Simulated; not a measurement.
# GaN, r2SCAN: a self-consistent calculation at fixed positions

Program: an electronic-structure code (development build), plane waves with its own PAW datasets. The cell matches entry 1536825 of the Crystallography Open Database, at 0.990 times its volume per atom.

## Input

Lengths are in Å, energies in eV and positions fractional. Keys for the starting density, mixing and convergence are left out.

```yaml
crystal:
  lattice:
    - [0.0, 1.98604582, 1.98604582]
    - [1.98604582, 0.0, 1.98604582]
    - [1.98604582, 1.98604582, 0.0]
  atoms:
    - { symbol: Ga, position: [0.5, 0.5, 0.5] }
    - { symbol: "N", position: [0.0, 0.0, 0.0] }
kpoints:
  mp_grid: { grid: [8, 8, 8], shift: [0.0, 0.0, 0.0] }
magnetization:
  spin_polarized: false
scf:
  occupations: { method: fermi_dirac }
  lower_state_search: "off"
hamiltonian:
  pseudopotentials: { kind: paw }
  xc: r2scan
basis:
  ecutwfc: 500
```

## Result

- Free energy: -4174.9033 eV per cell, -2087.4516 eV per atom (its zero depends on the PAW datasets)
- Energy extrapolated to zero smearing: -4174.9033 eV per cell
- Valence electrons: 18
- k-points at the start of the run: 29
- Spin: not polarised

Electrons near each atom are the smooth valence density's integral over a sphere (radii in Å: Ga 1.40, N 1.02). The spheres may overlap, only waves up to 11 Å⁻¹ are summed, and the values aren't ionic charges.

| Atom | Electrons |
|---|---|
| Ga 1 | 13.44 |
| N 2 | 5.31 |

Long-wave Fourier components of the smooth valence density, as its integral over the cell times exp(-iG·r), in electrons:

| h k l | d, Å | Re | Im |
|---|---|---|---|
| 0 0 1 | 2.293 | -5.02 | 0.00 |
| 0 1 0 | 2.293 | -5.02 | 0.00 |
| 1 0 0 | 2.293 | -5.02 | 0.00 |
| 1 1 1 | 2.293 | -5.02 | 0.00 |
| 0 1 1 | 1.986 | 9.12 | 0.00 |
| 1 0 1 | 1.986 | 9.12 | 0.00 |
| 1 1 0 | 1.986 | 9.12 | 0.00 |
| 0 1 -1 | 1.404 | 5.90 | 0.00 |
| 1 0 -1 | 1.404 | 5.90 | 0.00 |
| 1 1 2 | 1.404 | 5.90 | 0.00 |
| 1 2 1 | 1.404 | 5.90 | 0.00 |
| 1 -1 0 | 1.404 | 5.90 | 0.00 |
| 2 1 1 | 1.404 | 5.90 | 0.00 |
| 0 1 2 | 1.198 | -3.75 | 0.00 |

This state isn't known to be the ground state.
